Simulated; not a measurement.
# Be2Li2P2, a composed functional: a self-consistent calculation at fixed positions

Program: an electronic-structure code (development build), plane waves with its own PAW datasets. The cell is strained, with displaced atoms. It was generated, and needn't be a real material.

## Input

Lengths are in Å, energies in eV and positions fractional. Keys for the starting density, mixing and convergence are left out.

```yaml
crystal:
  lattice:
    - [3.52539, -0.002817, -0.005613]
    - [-0.002817, 3.502857, -0.053037]
    - [-0.00936, -0.088449, 6.001103]
  atoms:
    - { symbol: Be, position: [0.016531, 0.943418, 0.023476] }
    - { symbol: Be, position: [0.467173, 0.527464, 0.96376] }
    - { symbol: Li, position: [0.491437, 0.983493, 0.669269] }
    - { symbol: Li, position: [0.008817, 0.527186, 0.330609] }
    - { symbol: P, position: [0.485989, 0.048322, 0.243982] }
    - { symbol: P, position: [0.919325, 0.508849, 0.806684] }
kpoints:
  mp_grid: { grid: [4, 4, 2], shift: [0, 0, 0] }
magnetization:
  spin_polarized: false
scf:
  occupations: { method: fermi_dirac }
hamiltonian:
  pseudopotentials: { kind: paw }
  xc: { exchange: pbe, correlation: pbe, exx: { coeff: 0.391 } }
basis:
  ecutwfc: 420
```

## Result

The hybrid ran on the mesh above. Its free energy and density were then corrected to a 5×5×3 mesh, by adding the change that a PBE run showed between the two meshes.

- Free energy: -2111.6925 eV per cell, -351.9488 eV per atom (its zero depends on the PAW datasets)
- Valence electrons: 20
- k-points at the start of the run: 20
- Spin: not polarised

Electrons near each atom are the smooth valence density's integral over a sphere (radii in Å: Be 1.31, Li 1.40, P 1.39). The spheres may overlap, only waves up to 11 Å⁻¹ are summed, and the values aren't ionic charges.

| Atom | Electrons |
|---|---|
| Be 1 | 2.44 |
| Be 2 | 2.58 |
| Li 3 | 2.92 |
| Li 4 | 2.94 |
| P 5 | 4.73 |
| P 6 | 5.06 |

Long-wave Fourier components of the smooth valence density, as the integral over the cell of the density times exp(-iG·r), in electrons:

| h k l | d, Å | Re | Im |
|---|---|---|---|
| 0 0 1 | 5.999 | 1.95 | -0.20 |
| 1 0 0 | 3.525 | -0.27 | 0.54 |
| 0 1 0 | 3.502 | -0.17 | 0.43 |
| 0 1 -1 | 3.064 | -0.08 | 0.77 |
| 1 0 -1 | 3.044 | 1.63 | 0.27 |
| 1 0 1 | 3.035 | -0.56 | 0.27 |
| 0 0 2 | 2.999 | -4.18 | 1.17 |
| 0 1 1 | 2.986 | -1.19 | -0.42 |
| 1 -1 0 | 2.486 | -4.64 | -1.20 |
| 1 1 0 | 2.482 | -4.68 | -0.06 |
| 1 1 -1 | 2.313 | 0.63 | -0.17 |
| 1 -1 1 | 2.313 | 1.53 | -0.09 |
| 0 1 -2 | 2.312 | 0.03 | 3.62 |
| 1 0 -2 | 2.288 | 0.53 | -3.25 |

This state isn't known to be the ground state.
